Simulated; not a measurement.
# O2La2S, a composed functional: a self-consistent calculation at fixed positions

Program: an electronic-structure code (development build), plane waves with its own PAW datasets. The cell is strained, with displaced atoms. It was generated, and needn't be a real material.

## Input

Lengths are in Å, energies in eV and positions fractional. Keys for the starting density, mixing and convergence are left out.

```yaml
crystal:
  lattice:
    - [4.013088, -0.044838, -0.068599]
    - [-2.045375, 3.551786, 0.022676]
    - [-0.117562, -0.023002, 6.936246]
  atoms:
    - { symbol: O, position: [0.671373, 0.32418, 0.627221] }
    - { symbol: O, position: [0.336199, 0.664999, 0.36989] }
    - { symbol: La, position: [0.669172, 0.336872, 0.276625] }
    - { symbol: La, position: [0.341491, 0.663627, 0.7205] }
    - { symbol: S, position: [0.994169, 0.994035, 0.997262] }
kpoints:
  mp_grid: { grid: [4, 3, 2], shift: [0, 0, 0] }
magnetization:
  spin_polarized: false
scf:
  occupations: { method: fermi_dirac }
hamiltonian:
  pseudopotentials: { kind: paw }
  xc: { exchange: pbesol, correlation: pbesol, exx: { coeff: 0.418 } }
basis:
  ecutwfc: 420
```

## Result

The hybrid ran on the mesh above. Its free energy and density were then corrected to a 5×5×3 mesh, by adding the change that a PBEsol run showed between the two meshes.

- Free energy: -14451.3781 eV per cell, -2890.2756 eV per atom (its zero depends on the PAW datasets)
- Valence electrons: 40
- k-points at the start of the run: 14
- Spin: not polarised

Electrons near each atom are the smooth valence density's integral over a sphere (radii in Å: O 0.95, La 1.40, S 1.32). The spheres may overlap, only waves up to 11 Å⁻¹ are summed, and the values aren't ionic charges.

| Atom | Electrons |
|---|---|
| O 1 | 5.74 |
| O 2 | 5.74 |
| La 3 | 8.14 |
| La 4 | 8.15 |
| S 5 | 5.45 |

Long-wave Fourier components of the smooth valence density, as the integral over the cell of the density times exp(-iG·r), in electrons:

| h k l | d, Å | Re | Im |
|---|---|---|---|
| 0 0 1 | 6.933 | -5.78 | -0.01 |
| 0 1 0 | 3.529 | -6.74 | -0.03 |
| 1 -1 0 | 3.521 | -6.67 | 0.46 |
| 0 0 2 | 3.466 | -6.41 | -0.06 |
| 1 0 0 | 3.454 | -6.78 | 0.42 |
| 1 -1 -1 | 3.173 | 8.97 | -0.24 |
| 0 1 -1 | 3.154 | 8.22 | -0.09 |
| 0 1 1 | 3.136 | 5.71 | 0.51 |
| 1 0 -1 | 3.133 | 5.75 | 0.03 |
| 1 -1 1 | 3.106 | 5.50 | -0.25 |
| 1 0 1 | 3.052 | 7.84 | 0.01 |
| 1 -1 -2 | 2.503 | 9.49 | -0.63 |
| 1 0 -2 | 2.488 | -0.60 | 0.07 |
| 0 1 -2 | 2.482 | 9.90 | 0.10 |

This state isn't known to be the ground state.
